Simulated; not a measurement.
# V2O2, r2SCAN +U with spin-orbit coupling: a self-consistent calculation at fixed positions

Program: an electronic-structure code (development build), plane waves with its own PAW datasets. The cell is strained, with displaced atoms. It was generated, and needn't be a real material.

## Input

Lengths are in Å, energies in eV and positions fractional. Keys for the starting density, mixing and convergence are left out.

```yaml
crystal:
  lattice:
    - [-1.978548, 3.971912, 2.069671]
    - [2.021385, 0.055588, 2.001331]
    - [2.101559, 2.059755, -0.024586]
  atoms:
    - { symbol: V, position: [0.977769, 0.910529, 0.033111], spin: 2, spin_axis: [-0.40409, 0.8112, 0.4227] }
    - { symbol: V, position: [0.490189, 0.422338, 0.024117], spin: 2, spin_axis: [-0.40409, 0.8112, 0.4227] }
    - { symbol: O, position: [0.244394, 0.807566, 0.456789] }
    - { symbol: O, position: [0.759846, 0.270561, 0.490189] }
kpoints:
  mp_grid: { grid: [4, 7, 7], shift: [0.0, 0.5, 0.0] }
magnetization:
  noncollinear: true
  spin_orbit: true
scf:
  occupations: { method: fermi_dirac }
hamiltonian:
  pseudopotentials: { kind: paw_fr }
  xc: r2scan
  hubbard:
    projectors: all-electron-ortho-atomic
    sites: [{ species: V, l: d, u_eff: 7.0 }]
basis:
  ecutwfc: 500
```

## Result

- Free energy: -6964.4739 eV per cell, -1741.1185 eV per atom (its zero depends on the PAW datasets)
- Energy extrapolated to zero smearing: -6964.4739 eV per cell
- Valence electrons: 38
- k-points at the start of the run: 196
- Spin: spinor wavefunctions
- Total spin moment of the cell: about (0.0, 0.0, 0.0) μB

Electrons near each atom are the smooth valence density's integral over a sphere (radii in Å: V 1.40, O 0.95). The spheres may overlap, only waves up to 11 Å⁻¹ are summed, and the values aren't ionic charges. The spin moments are the program's own, under a smooth weight round each atom that overlaps its neighbours', so an atom can show some of a neighbour's spin and they needn't add up to the total.

| Atom | Electrons | Spin moment (x, y, z), μB |
|---|---|---|
| V 1 | 13.63 | -0.96, 1.92, 1.00 |
| V 2 | 13.34 | 0.96, -1.93, -1.00 |
| O 3 | 6.07 | 0.04, -0.09, -0.05 |
| O 4 | 6.11 | -0.09, 0.18, 0.09 |

Eigenvalues of the Hubbard occupation matrices (spin and orbital together):

- V 1 3d: 0.05 0.05 0.06 0.12 0.14 0.14 0.16 0.98 0.98 0.98
- V 2 3d: 0.05 0.05 0.05 0.11 0.12 0.15 0.16 0.98 0.99 0.99

Long-wave Fourier components of the smooth valence density, as the integral over the cell of the density times exp(-iG·r), in electrons:

| h k l | d, Å | Re | Im |
|---|---|---|---|
| 1 0 0 | 4.660 | 0.46 | 0.81 |
| 0 1 1 | 2.480 | -0.12 | 0.14 |
| 1 0 1 | 2.463 | -1.17 | -0.03 |
| 0 1 0 | 2.414 | 0.64 | 0.25 |
| 0 0 1 | 2.401 | 6.42 | -3.84 |
| 1 1 1 | 2.364 | 5.04 | 6.78 |
| 2 0 0 | 2.330 | 6.07 | 2.96 |
| 1 -1 0 | 2.279 | 5.26 | -7.25 |
| 1 -1 -1 | 2.048 | 18.1 | -2.48 |
| 1 1 0 | 2.030 | 15.8 | 5.26 |
| 2 0 1 | 2.007 | 17.8 | 1.11 |
| 1 0 -1 | 1.910 | 0.14 | 0.67 |
| 2 1 1 | 1.865 | -0.98 | 0.85 |
| 2 -1 0 | 1.808 | -0.98 | 0.15 |

This state isn't known to be the ground state.
